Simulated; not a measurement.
# Sr2MoFeO6, PBE: a self-consistent calculation at fixed positions

Program: an electronic-structure code (development build), plane waves with its own PAW datasets. The cell is strained, with displaced atoms. It was generated, and needn't be a real material.

## Input

Lengths are in Å, energies in eV and positions fractional. Keys for the starting density, mixing and convergence are left out.

```yaml
crystal:
  lattice:
    - [0.038739, 5.597514, -0.003787]
    - [5.604726, 0.038739, 0.021779]
    - [2.806281, 2.820814, -3.976766]
  atoms:
    - { symbol: Sr, position: [0.747807, 0.244244, 0.493586] }
    - { symbol: Sr, position: [0.255658, 0.748624, 0.501325] }
    - { symbol: Mo, position: [0.49485, 0.509611, 0.995451] }
    - { symbol: Fe, position: [0.98307, 0.003718, 0.008199] }
    - { symbol: O, position: [0.22139, 0.238097, 0.545544] }
    - { symbol: O, position: [0.746435, 0.776269, 0.481392] }
    - { symbol: O, position: [0.239449, 0.248457, 0.015462] }
    - { symbol: O, position: [0.239164, 0.746984, 0.998319] }
    - { symbol: O, position: [0.753246, 0.750291, 0.004797] }
    - { symbol: O, position: [0.748762, 0.241854, 0.996171] }
kpoints:
  mp_grid: { grid: [4, 4, 5], shift: [0.0, 0.5, 0.0] }
magnetization:
  spin_polarized: false
scf:
  occupations: { method: fermi_dirac }
  lower_state_search: "off"
hamiltonian:
  pseudopotentials: { kind: paw }
  xc: pbe
basis:
  ecutwfc: 420
```

## Result

- Free energy: -19936.4837 eV per cell, -1993.6484 eV per atom (its zero depends on the PAW datasets)
- Energy extrapolated to zero smearing: -19936.4359 eV per cell
- Valence electrons: 86
- k-points at the start of the run: 40
- Spin: not polarised

Electrons near each atom are the smooth valence density's integral over a sphere (radii in Å: Sr 1.40, Mo 1.40, Fe 1.40, O 0.95). The spheres may overlap, only waves up to 11 Å⁻¹ are summed, and the values aren't ionic charges.

| Atom | Electrons |
|---|---|
| Sr 1 | 8.02 |
| Sr 2 | 8.02 |
| Mo 3 | 13.00 |
| Fe 4 | 16.84 |
| O 5 | 5.67 |
| O 6 | 5.69 |
| O 7 | 5.67 |
| O 8 | 5.69 |
| O 9 | 5.67 |
| O 10 | 5.69 |

Long-wave Fourier components of the smooth valence density, as the integral over the cell of the density times exp(-iG·r), in electrons:

| h k l | d, Å | Re | Im |
|---|---|---|---|
| 0 1 0 | 4.601 | 4.88 | 0.22 |
| 1 0 1 | 4.584 | 5.50 | 0.18 |
| 1 0 0 | 4.578 | 4.38 | 1.19 |
| 0 1 1 | 4.568 | 3.43 | -0.77 |
| 1 1 1 | 3.988 | 20.4 | 1.09 |
| 0 0 1 | 3.986 | 20.6 | -0.21 |
| 1 -1 0 | 3.933 | 20.1 | 4.62 |
| 1 1 0 | 2.825 | 18.0 | 0.72 |
| 1 1 2 | 2.813 | 18.0 | 3.13 |
| 1 -1 1 | 2.809 | 18.0 | 0.49 |
| 0 2 1 | 2.802 | 17.6 | -2.97 |
| 2 0 1 | 2.799 | 17.6 | 2.72 |
| 1 -1 -1 | 2.791 | 17.8 | 0.87 |
| 0 1 -1 | 2.408 | 2.08 | 0.74 |

This state isn't known to be the ground state. Spin polarisation was switched off, and a magnetic state may lie much lower.
